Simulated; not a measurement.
# S5In2Zn2, r2SCAN: a self-consistent calculation at fixed positions

Program: an electronic-structure code (development build), plane waves with its own PAW datasets. The cell is a slab in vacuum. It was generated, and needn't be a real material.

## Input

Lengths are in Å, energies in eV and positions fractional. Keys for the starting density, mixing and convergence are left out.

```yaml
crystal:
  lattice:
    - [3.748562, 0.0, 0.0]
    - [-0.141199, 15.197309, 0.0]
    - [0.0, 0.0, 19.47813876]
  atoms:
    - { symbol: S, position: [0.79188, 0.825713, 0.49183236] }
    - { symbol: S, position: [0.823925, 0.419933, 0.53382627] }
    - { symbol: S, position: [0.798238, 0.235873, 0.43638666] }
    - { symbol: S, position: [0.311065, 0.026388, 0.52472582] }
    - { symbol: S, position: [0.291965, 0.629018, 0.56361334] }
    - { symbol: In, position: [0.34355, 0.327869, 0.48973258] }
    - { symbol: In, position: [0.325533, 0.779376, 0.54167823] }
    - { symbol: Zn, position: [0.836277, 0.0737, 0.45485196] }
    - { symbol: Zn, position: [0.782925, 0.572927, 0.52662701] }
kpoints:
  mp_grid: { grid: [5, 2, 1], shift: [0.0, 0.0, 0.0] }
magnetization:
  spin_polarized: false
scf:
  occupations: { method: cold, width: 0.2903 }
  lower_state_search: "off"
hamiltonian:
  pseudopotentials: { kind: paw }
  xc: r2scan
efield:
  axis: 3
  dipole_correction: true
  amplitude: 0.229
basis:
  ecutwfc: 500
```

## Result

- Free energy: -22405.4565 eV per cell, -2489.4952 eV per atom (its zero depends on the PAW datasets)
- Energy extrapolated to zero smearing: -22405.4746 eV per cell
- Valence electrons: 80
- k-points at the start of the run: 6
- Spin: not polarised

Electrons near each atom are the smooth valence density's integral over a sphere (radii in Å: S 1.32, In 1.40, Zn 1.40). The spheres may overlap, only waves up to 11 Å⁻¹ are summed, and the values aren't ionic charges.

| Atom | Electrons |
|---|---|
| S 1 | 5.56 |
| S 2 | 5.38 |
| S 3 | 5.29 |
| S 4 | 5.16 |
| S 5 | 5.58 |
| In 6 | 11.41 |
| In 7 | 11.84 |
| Zn 8 | 11.02 |
| Zn 9 | 11.50 |

Long-wave Fourier components of the smooth valence density, as its integral over the cell times exp(-iG·r), in electrons:

| h k l | d, Å | Re | Im |
|---|---|---|---|
| 0 0 1 | 19.478 | -76.5 | 2.93 |
| 0 1 0 | 15.197 | -3.62 | 0.88 |
| 0 1 1 | 11.982 | -5.39 | -6.58 |
| 0 1 -1 | 11.982 | 12.5 | 4.86 |
| 0 0 2 | 9.739 | 66.8 | -5.47 |
| 0 1 2 | 8.200 | 12.8 | 11.2 |
| 0 1 -2 | 8.200 | -19.7 | -9.74 |
| 0 2 0 | 7.599 | -4.40 | -3.13 |
| 0 2 1 | 7.079 | 3.84 | 3.04 |
| 0 2 -1 | 7.079 | 4.04 | 1.86 |
| 0 0 3 | 6.493 | -53.1 | 7.32 |
| 0 2 2 | 5.991 | -2.44 | -1.46 |
| 0 2 -2 | 5.991 | -3.06 | 0.23 |
| 0 1 3 | 5.971 | -17.3 | -14.1 |

This state isn't known to be the ground state.
